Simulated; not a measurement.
# KClO3, a composed functional: a self-consistent calculation at fixed positions

Program: an electronic-structure code (development build), plane waves with its own PAW datasets. The cell is a known structure type with other elements put in, at an estimated volume, with no exact symmetry. It was generated, and needn't be a real material.

## Input

Lengths are in Å, energies in eV and positions fractional. Keys for the starting density, mixing and convergence are left out.

```yaml
crystal:
  lattice:
    - [4.46671531, 0.04603466, 0.08352158]
    - [0.35750709, 4.31664388, 0.09404428]
    - [0.39771951, 0.37251092, 4.45373775]
  atoms:
    - { symbol: K, position: [0.011983, 0.000951, 0.986884] }
    - { symbol: Cl, position: [0.4924, 0.497584, 0.513105] }
    - { symbol: O, position: [0.589132, 0.578058, 0.129148] }
    - { symbol: O, position: [0.1179, 0.59276, 0.597028] }
    - { symbol: O, position: [0.59411, 0.114176, 0.540086] }
kpoints:
  mp_grid: { grid: [4, 4, 4], shift: [0.5, 0.0, 0.0] }
magnetization:
  spin_polarized: false
scf:
  occupations: { method: cold, width: 0.0819 }
  lower_state_search: "off"
hamiltonian:
  pseudopotentials: { kind: paw }
  xc: { exchange: r2scan, correlation: pbesol }
basis:
  ecutwfc: 500
```

## Result

- Free energy: -4335.8226 eV per cell, -867.1645 eV per atom (its zero depends on the PAW datasets)
- Energy extrapolated to zero smearing: -4335.8226 eV per cell
- Valence electrons: 34
- k-points at the start of the run: 32
- Spin: not polarised

Electrons near each atom are the smooth valence density's integral over a sphere (radii in Å: K 1.40, Cl 1.28, O 0.95). The spheres may overlap, only waves up to 11 Å⁻¹ are summed, and the values aren't ionic charges.

| Atom | Electrons |
|---|---|
| K 1 | 7.83 |
| Cl 2 | 6.94 |
| O 3 | 5.56 |
| O 4 | 5.59 |
| O 5 | 5.61 |

Long-wave Fourier components of the smooth valence density, as the integral over the cell of the density times exp(-iG·r), in electrons:

| h k l | d, Å | Re | Im |
|---|---|---|---|
| 0 0 1 | 4.437 | -3.82 | 1.43 |
| 1 0 0 | 4.427 | -3.04 | 1.50 |
| 0 1 0 | 4.291 | -3.07 | 1.82 |
| 1 0 1 | 3.301 | 10.2 | 5.56 |
| 0 1 1 | 3.256 | 6.72 | 4.18 |
| 1 1 0 | 3.216 | 8.75 | 4.64 |
| 1 0 -1 | 2.990 | 3.41 | -2.37 |
| 1 -1 0 | 2.962 | 3.57 | -0.39 |
| 0 1 -1 | 2.938 | 4.20 | 0.57 |
| 1 1 1 | 2.810 | -0.67 | -12.0 |
| 1 -1 -1 | 2.469 | 11.6 | 4.77 |
| 1 -1 1 | 2.458 | 10.7 | -5.78 |
| 1 1 -1 | 2.438 | 10.1 | -7.54 |
| 0 0 2 | 2.219 | 9.07 | -8.08 |

This state isn't known to be the ground state.
